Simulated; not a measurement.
# NH3, PBE: a self-consistent calculation at fixed positions

Program: an electronic-structure code (development build), plane waves with its own PAW datasets. The system is an isolated atom, molecule or cluster in a periodic box.

## Input

Lengths are in Å, energies in eV and positions fractional. Keys for the starting density, mixing and convergence are left out.

```yaml
crystal:
  lattice:
    - [12.334463, 0.0, 0.0]
    - [0.0, 12.334435, 0.0]
    - [0.0, 0.0, 11.704403]
  atoms:
    - { symbol: "N", position: [0.487738557, 0.494936201, 0.483708109] }
    - { symbol: H, position: [0.55804829, 0.455171059, 0.465742441] }
    - { symbol: H, position: [0.44195171, 0.441952716, 0.534257559] }
    - { symbol: H, position: [0.509505249, 0.558047284, 0.527551182] }
kpoints:
  mp_grid: { grid: [1, 1, 1], shift: [0.0, 0.0, 0.0] }
magnetization:
  spin_polarized: false
scf:
  occupations: { method: fermi_dirac }
  lower_state_search: "off"
hamiltonian:
  pseudopotentials: { kind: paw }
  xc: pbe
basis:
  ecutwfc: 420
```

## Result

- Free energy: -432.5529 eV per cell, -108.1382 eV per atom (its zero depends on the PAW datasets)
- Energy extrapolated to zero smearing: -432.5529 eV per cell
- Valence electrons: 8
- k-points at the start of the run: 1
- Spin: not polarised

Electrons near each atom are the smooth valence density's integral over a sphere (radii in Å: N 1.02, H 0.66). The spheres may overlap, only waves up to 11 Å⁻¹ are summed, and the values aren't ionic charges.

| Atom | Electrons |
|---|---|
| N 1 | 5.46 |
| H 2 | 0.96 |
| H 3 | 0.91 |
| H 4 | 1.06 |

Long-wave Fourier components of the smooth valence density, as its integral over the cell times exp(-iG·r), in electrons:

| h k l | d, Å | Re | Im |
|---|---|---|---|
| 1 0 0 | 12.335 | -7.66 | -0.39 |
| 0 1 0 | 12.334 | -7.66 | -0.38 |
| 0 0 1 | 11.704 | -7.66 | -0.45 |
| 1 1 0 | 8.722 | 7.30 | 0.72 |
| 1 -1 0 | 8.722 | 7.38 | 0.03 |
| 1 0 1 | 8.490 | 7.36 | 0.81 |
| 1 0 -1 | 8.490 | 7.32 | -0.06 |
| 0 1 1 | 8.490 | 7.30 | 0.81 |
| 0 1 -1 | 8.490 | 7.36 | -0.08 |
| 1 1 1 | 6.994 | -6.99 | -1.15 |
| 1 1 -1 | 6.994 | -7.01 | -0.22 |
| 1 -1 1 | 6.994 | -7.13 | -0.43 |
| 1 -1 -1 | 6.994 | -7.02 | 0.37 |
| 2 0 0 | 6.167 | 6.75 | 0.71 |

This state isn't known to be the ground state.
